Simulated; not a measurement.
# W2Al2B2, HSE06: a self-consistent calculation at fixed positions

Program: an electronic-structure code (development build), plane waves with its own PAW datasets. The cell matches entry 4343329 of the Crystallography Open Database, at 0.993 times its volume per atom.

## Input

Lengths are in Å, energies in eV and positions fractional. Keys for the starting density, mixing and convergence are left out.

```yaml
crystal:
  lattice:
    - [3.19413, 0.0, 0.0]
    - [1.597065, -6.936727, 0.0]
    - [0.0, 0.0, -3.094762]
  atoms:
    - { symbol: W, position: [0.91002, 0.17996, 0.75] }
    - { symbol: W, position: [0.08998, 0.82004, 0.25] }
    - { symbol: Al, position: [0.30058, 0.39884, 0.25] }
    - { symbol: Al, position: [0.69942, 0.60116, 0.75] }
    - { symbol: B, position: [0.4645, 0.071, 0.25] }
    - { symbol: B, position: [0.5355, 0.929, 0.75] }
kpoints:
  mp_grid: { grid: [4, 2, 4], shift: [0, 0, 0] }
magnetization:
  spin_polarized: false
scf:
  occupations: { method: fermi_dirac, width: 0.1488 }
hamiltonian:
  pseudopotentials: { kind: paw }
  xc: hse06
basis:
  ecutwfc: 420
```

## Result

The hybrid ran on the mesh above. Its free energy and density were then corrected to a 6×3×6 mesh, by adding the change that a PBE run showed between the two meshes.

- Free energy: -22161.2588 eV per cell, -3693.5431 eV per atom (its zero depends on the PAW datasets)
- Valence electrons: 40
- k-points at the start of the run: 18
- Spin: not polarised

Electrons near each atom are the smooth valence density's integral over a sphere (radii in Å: W 1.40, Al 1.40, B 1.15). The spheres may overlap, only waves up to 11 Å⁻¹ are summed, and the values aren't ionic charges.

| Atom | Electrons |
|---|---|
| W 1 | 12.81 |
| W 2 | 12.81 |
| Al 3 | 2.65 |
| Al 4 | 2.65 |
| B 5 | 3.37 |
| B 6 | 3.37 |

Long-wave Fourier components of the smooth valence density, as its integral over the cell times exp(-iG·r), in electrons:

| h k l | d, Å | Re | Im |
|---|---|---|---|
| 0 1 0 | 6.937 | 11.5 | 0.00 |
| 0 2 0 | 3.468 | -8.31 | 0.00 |
| 1 0 0 | 3.113 | 9.73 | 0.00 |
| 1 1 0 | 3.113 | 9.73 | 0.00 |
| 0 1 1 | 2.826 | 10.8 | 0.00 |
| 0 1 -1 | 2.826 | -10.8 | 0.00 |
| 1 2 0 | 2.628 | -2.90 | 0.00 |
| 1 -1 0 | 2.628 | -2.90 | 0.00 |
| 0 3 0 | 2.312 | -9.26 | 0.00 |
| 0 2 1 | 2.309 | 6.49 | 0.00 |
| 0 2 -1 | 2.309 | -6.49 | 0.00 |
| 1 0 1 | 2.195 | -5.20 | 0.00 |
| 1 0 -1 | 2.195 | 5.20 | 0.00 |
| 1 1 1 | 2.195 | 5.20 | 0.00 |

This state isn't known to be the ground state.
